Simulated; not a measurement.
# Br2Cl4K2Pd, PBEsol: a self-consistent calculation at fixed positions

Program: an electronic-structure code (development build), plane waves with its own PAW datasets. The cell is a known structure type with other elements put in, then strained and with its atoms displaced. It was generated, and needn't be a real material.

## Input

Lengths are in Å, energies in eV and positions fractional. Keys for the starting density, mixing and convergence are left out.

```yaml
crystal:
  lattice:
    - [-4.050036, 4.056288, 4.448857]
    - [4.053949, -4.027903, 4.426684]
    - [4.02503, 4.002897, -4.423138]
  atoms:
    - { symbol: Br, position: [0.339603, 0.336107, 0.988638] }
    - { symbol: Br, position: [0.650112, 0.646437, 0.98056] }
    - { symbol: Cl, position: [0.198628, 0.199882, 0.396989] }
    - { symbol: Cl, position: [0.19828, 0.79405, 0.990845] }
    - { symbol: Cl, position: [0.79911, 0.801957, 0.602991] }
    - { symbol: Cl, position: [0.814642, 0.204636, 0.011276] }
    - { symbol: K, position: [0.753723, 0.249585, 0.503815] }
    - { symbol: K, position: [0.260472, 0.753274, 0.506554] }
    - { symbol: Pd, position: [0.007513, 0.003491, 0.003857] }
kpoints:
  mp_grid: { grid: [3, 3, 3], shift: [0.0, 0.0, 0.0] }
magnetization:
  spin_polarized: false
scf:
  occupations: { method: fermi_dirac, width: 0.0126 }
  lower_state_search: "off"
hamiltonian:
  pseudopotentials: { kind: paw }
  xc: pbesol
basis:
  ecutwfc: 420
```

## Result

- Free energy: -19663.7501 eV per cell, -2184.8611 eV per atom (its zero depends on the PAW datasets)
- Energy extrapolated to zero smearing: -19663.7501 eV per cell
- Valence electrons: 78
- k-points at the start of the run: 14
- Spin: not polarised

Electrons near each atom are the smooth valence density's integral over a sphere (radii in Å: Br 1.40, Cl 1.28, K 1.40, Pd 1.40). The spheres may overlap, only waves up to 11 Å⁻¹ are summed, and the values aren't ionic charges.

| Atom | Electrons |
|---|---|
| Br 1 | 5.84 |
| Br 2 | 5.84 |
| Cl 3 | 6.23 |
| Cl 4 | 6.20 |
| Cl 5 | 6.21 |
| Cl 6 | 6.22 |
| K 7 | 7.76 |
| K 8 | 7.76 |
| Pd 9 | 17.50 |

Long-wave Fourier components of the smooth valence density, as its integral over the cell times exp(-iG·r), in electrons:

| h k l | d, Å | Re | Im |
|---|---|---|---|
| 1 0 0 | 5.985 | 17.2 | -1.08 |
| 0 1 0 | 5.977 | 16.8 | -0.68 |
| 1 0 -1 | 5.972 | 17.4 | -0.08 |
| 0 1 -1 | 5.947 | 17.6 | 0.31 |
| 1 -1 0 | 5.723 | 14.5 | 0.44 |
| 0 0 1 | 5.688 | 14.4 | 1.07 |
| 1 1 -1 | 4.438 | 18.1 | -0.64 |
| 1 -1 -1 | 4.039 | 18.7 | -0.84 |
| 1 -1 1 | 4.029 | 19.4 | -0.64 |
| 2 0 -1 | 3.514 | 23.0 | -0.85 |
| 1 1 0 | 3.508 | 23.0 | -2.06 |
| 0 2 -1 | 3.500 | 22.8 | -0.33 |
| 1 1 -2 | 3.490 | 22.8 | -0.01 |
| 2 -1 -1 | 3.354 | 4.69 | 0.30 |

This state isn't known to be the ground state.
